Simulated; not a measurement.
# Cl4N4Zn8, BLYP: a self-consistent calculation at fixed positions

Program: an electronic-structure code (development build), plane waves with its own PAW datasets. The cell is a known structure type with other elements put in, at an estimated volume. It was generated, and needn't be a real material.

## Input

Lengths are in Å, energies in eV and positions fractional. Keys for the starting density, mixing and convergence are left out.

```yaml
crystal:
  lattice:
    - [5.898873, 0.0, 0.0]
    - [-2.949436, 5.108574, 0.0]
    - [0.0, 0.0, 9.926073]
  atoms:
    - { symbol: Cl, position: [0.3333, 0.6667, 0.75] }
    - { symbol: Cl, position: [0.6666, 0.3333, 0.25] }
    - { symbol: "N", position: [0.3333, 0.6667, 0.434] }
    - { symbol: "N", position: [0.6666, 0.3333, 0.934] }
    - { symbol: "N", position: [0.3333, 0.6667, 0.066] }
    - { symbol: "N", position: [0.6667, 0.3334, 0.566] }
    - { symbol: Cl, position: [0.0, 0.0, 0.0] }
    - { symbol: Cl, position: [0.0, 0.0, 0.5] }
    - { symbol: Zn, position: [0.5, 0.0, 0.0] }
    - { symbol: Zn, position: [0.5, 0.5, 0.5] }
    - { symbol: Zn, position: [0.0, 0.5, 0.0] }
    - { symbol: Zn, position: [0.5, 0.0, 0.5] }
    - { symbol: Zn, position: [0.5, 0.5, 0.0] }
    - { symbol: Zn, position: [0.0, 0.5, 0.5] }
    - { symbol: Zn, position: [0.3333, 0.6667, 0.25] }
    - { symbol: Zn, position: [0.6666, 0.3333, 0.75] }
kpoints:
  mp_grid: { grid: [4, 4, 2], shift: [0.0, 0.0, 0.5] }
magnetization:
  spin_polarized: false
scf:
  occupations: { method: fermi_dirac }
  lower_state_search: "off"
hamiltonian:
  pseudopotentials: { kind: paw }
  xc: blyp
basis:
  ecutwfc: 420
```

## Result

- Free energy: -32515.2640 eV per cell, -2032.2040 eV per atom (its zero depends on the PAW datasets)
- Energy extrapolated to zero smearing: -32515.2640 eV per cell
- Valence electrons: 144
- k-points at the start of the run: 16
- Spin: not polarised

Electrons near each atom are the smooth valence density's integral over a sphere (radii in Å: Cl 1.28, N 1.02, Zn 1.40). The spheres may overlap, only waves up to 11 Å⁻¹ are summed, and the values aren't ionic charges.

| Atom | Electrons |
|---|---|
| Cl 1 | 6.20 |
| Cl 2 | 6.20 |
| N 3 | 5.20 |
| N 4 | 5.20 |
| N 5 | 5.20 |
| N 6 | 5.20 |
| Cl 7 | 6.22 |
| Cl 8 | 6.22 |
| Zn 9 | 11.91 |
| Zn 10 | 11.91 |
| Zn 11 | 11.91 |
| Zn 12 | 11.91 |
| Zn 13 | 11.91 |
| Zn 14 | 11.91 |
| Zn 15 | 11.88 |
| Zn 16 | 11.88 |

Long-wave Fourier components of the smooth valence density, as its integral over the cell times exp(-iG·r), in electrons:

| h k l | d, Å | Re | Im |
|---|---|---|---|
| 1 0 0 | 5.109 | -34.1 | -0.01 |
| 0 1 0 | 5.109 | -34.1 | 0.00 |
| 1 -1 0 | 5.109 | -34.1 | -0.01 |
| 0 0 2 | 4.963 | 52.9 | 0.00 |
| 1 0 1 | 4.542 | -14.1 | 0.00 |
| 1 0 -1 | 4.542 | 14.1 | 0.00 |
| 0 1 1 | 4.542 | 14.1 | 0.00 |
| 0 1 -1 | 4.542 | -14.1 | 0.00 |
| 1 -1 1 | 4.542 | 14.1 | 0.00 |
| 1 -1 -1 | 4.542 | -14.1 | 0.00 |
| 1 0 2 | 3.560 | -1.40 | 0.00 |
| 1 0 -2 | 3.560 | -1.40 | 0.00 |
| 0 1 2 | 3.560 | -1.41 | 0.00 |
| 0 1 -2 | 3.560 | -1.41 | 0.00 |

This state isn't known to be the ground state.
